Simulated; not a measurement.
# Os4Er2, a composed functional: a self-consistent calculation at fixed positions

Program: an electronic-structure code (development build), plane waves with its own PAW datasets. The cell is a known structure type with other elements put in, then strained and with its atoms displaced. It was generated, and needn't be a real material.

## Input

Lengths are in Å, energies in eV and positions fractional. Keys for the starting density, mixing and convergence are left out.

```yaml
crystal:
  lattice:
    - [-0.018467, 3.704558, 3.707884]
    - [3.62303, 0.021638, 3.667778]
    - [3.656128, 3.697551, -0.01146]
  atoms:
    - { symbol: Os, position: [0.589905, 0.657089, 0.589995] }
    - { symbol: Os, position: [0.146594, 0.596892, 0.602633] }
    - { symbol: Os, position: [0.657395, 0.608726, 0.095756] }
    - { symbol: Os, position: [0.635548, 0.15347, 0.633066] }
    - { symbol: Er, position: [0.989062, 0.984537, 0.9988] }
    - { symbol: Er, position: [0.288961, 0.230297, 0.232503] }
kpoints:
  mp_grid: { grid: [4, 4, 4], shift: [0.0, 0.5, 0.5] }
magnetization:
  spin_polarized: false
scf:
  occupations: { method: fermi_dirac }
  lower_state_search: standard
hamiltonian:
  pseudopotentials: { kind: paw }
  xc: { exchange: r2scan, correlation: pbe }
basis:
  ecutwfc: 500
```

## Result

- Free energy: -69771.0328 eV per cell, -11628.5055 eV per atom (its zero depends on the PAW datasets)
- Energy extrapolated to zero smearing: -69770.6760 eV per cell
- Valence electrons: 108
- k-points at the start of the run: 32
- Spin: not polarised

Electrons near each atom are the smooth valence density's integral over a sphere (radii in Å: Os 1.40, Er 1.40). The spheres may overlap, only waves up to 11 Å⁻¹ are summed, and the values aren't ionic charges.

| Atom | Electrons |
|---|---|
| Os 1 | 15.35 |
| Os 2 | 15.26 |
| Os 3 | 15.22 |
| Os 4 | 15.33 |
| Er 5 | 20.23 |
| Er 6 | 20.28 |

Long-wave Fourier components of the smooth valence density, as its integral over the cell times exp(-iG·r), in electrons:

| h k l | d, Å | Re | Im |
|---|---|---|---|
| 1 0 0 | 4.271 | -4.12 | 0.09 |
| 0 0 1 | 4.261 | 1.61 | -1.58 |
| 1 1 1 | 4.243 | -1.42 | 6.16 |
| 0 1 0 | 4.210 | 0.76 | -1.14 |
| 1 1 0 | 3.693 | 1.20 | 4.41 |
| 1 0 1 | 3.690 | 3.66 | 4.60 |
| 0 1 1 | 3.648 | 3.35 | -2.26 |
| 2 1 1 | 2.621 | 25.6 | -7.71 |
| 1 0 -1 | 2.614 | 26.2 | 1.28 |
| 0 1 -1 | 2.600 | 25.4 | 0.18 |
| 1 1 2 | 2.600 | 26.0 | -2.10 |
| 1 -1 0 | 2.589 | 24.5 | -2.77 |
| 1 2 1 | 2.578 | 25.5 | 12.2 |
| 2 1 0 | 2.237 | 23.3 | 22.7 |

This state isn't known to be the ground state.
